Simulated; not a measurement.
# Ni2Sr4, LDA: a self-consistent calculation at fixed positions

Program: an electronic-structure code (development build), plane waves with its own PAW datasets. The cell is a known structure type with other elements put in, at an estimated volume. It was generated, and needn't be a real material.

## Input

Lengths are in Å, energies in eV and positions fractional. Keys for the starting density, mixing and convergence are left out.

```yaml
crystal:
  lattice:
    - [0.0, 6.62115887, 6.62115887]
    - [3.31057944, 0.0, 3.31057944]
    - [3.31057944, 3.31057944, 0.0]
  atoms:
    - { symbol: Ni, position: [0.0, 0.0, 0.0], spin: 2, spin_axis: [-0.41456, 0.82385, 0.38653] }
    - { symbol: Ni, position: [0.5, 0.0, 0.0], spin: 2, spin_axis: [0.34364, 0.93904, -0.01036] }
    - { symbol: Sr, position: [0.125, 0.25, 0.25] }
    - { symbol: Sr, position: [0.625, 0.25, 0.25] }
    - { symbol: Sr, position: [0.375, 0.75, 0.75] }
    - { symbol: Sr, position: [0.875, 0.75, 0.75] }
kpoints:
  mp_grid: { grid: [3, 5, 5], shift: [0.5, 0.0, 0.0] }
magnetization:
  noncollinear: true
  spin_orbit: false
scf:
  occupations: { method: fermi_dirac }
hamiltonian:
  pseudopotentials: { kind: paw }
  xc: lda
basis:
  ecutwfc: 420
```

## Result

- Free energy: -25322.7974 eV per cell, -4220.4662 eV per atom (its zero depends on the PAW datasets)
- Energy extrapolated to zero smearing: -25322.7644 eV per cell
- Valence electrons: 76
- k-points at the start of the run: 24
- Spin: spinor wavefunctions, with every site's spin moment under 0.01 μB

Electrons near each atom are the smooth valence density's integral over a sphere (radii in Å: Ni 1.38, Sr 1.40). The spheres may overlap, only waves up to 11 Å⁻¹ are summed, and the values aren't ionic charges.

| Atom | Electrons |
|---|---|
| Ni 1 | 17.69 |
| Ni 2 | 17.69 |
| Sr 3 | 8.22 |
| Sr 4 | 8.22 |
| Sr 5 | 8.22 |
| Sr 6 | 8.22 |

Long-wave Fourier components of the smooth valence density, as its integral over the cell times exp(-iG·r), in electrons:

| h k l | d, Å | Re | Im |
|---|---|---|---|
| 0 1 0 | 3.823 | 30.2 | 0.00 |
| 2 1 1 | 3.823 | 30.2 | 0.00 |
| 0 0 1 | 3.823 | 30.2 | 0.00 |
| 2 0 0 | 3.823 | 30.2 | 0.00 |
| 2 1 0 | 3.311 | 8.08 | 0.00 |
| 0 1 1 | 3.311 | 8.09 | 0.00 |
| 2 0 1 | 3.311 | 8.08 | 0.00 |
| 0 1 -1 | 2.341 | 36.5 | 0.00 |
| 2 2 1 | 2.341 | 36.5 | 0.00 |
| 2 1 2 | 2.341 | 36.5 | 0.00 |
| 2 0 -1 | 2.341 | 36.5 | 0.00 |
| 4 1 1 | 2.341 | 36.5 | 0.00 |
| 2 -1 0 | 2.341 | 36.5 | 0.00 |
| 2 2 0 | 1.996 | 20.8 | 0.00 |

This state isn't known to be the ground state.
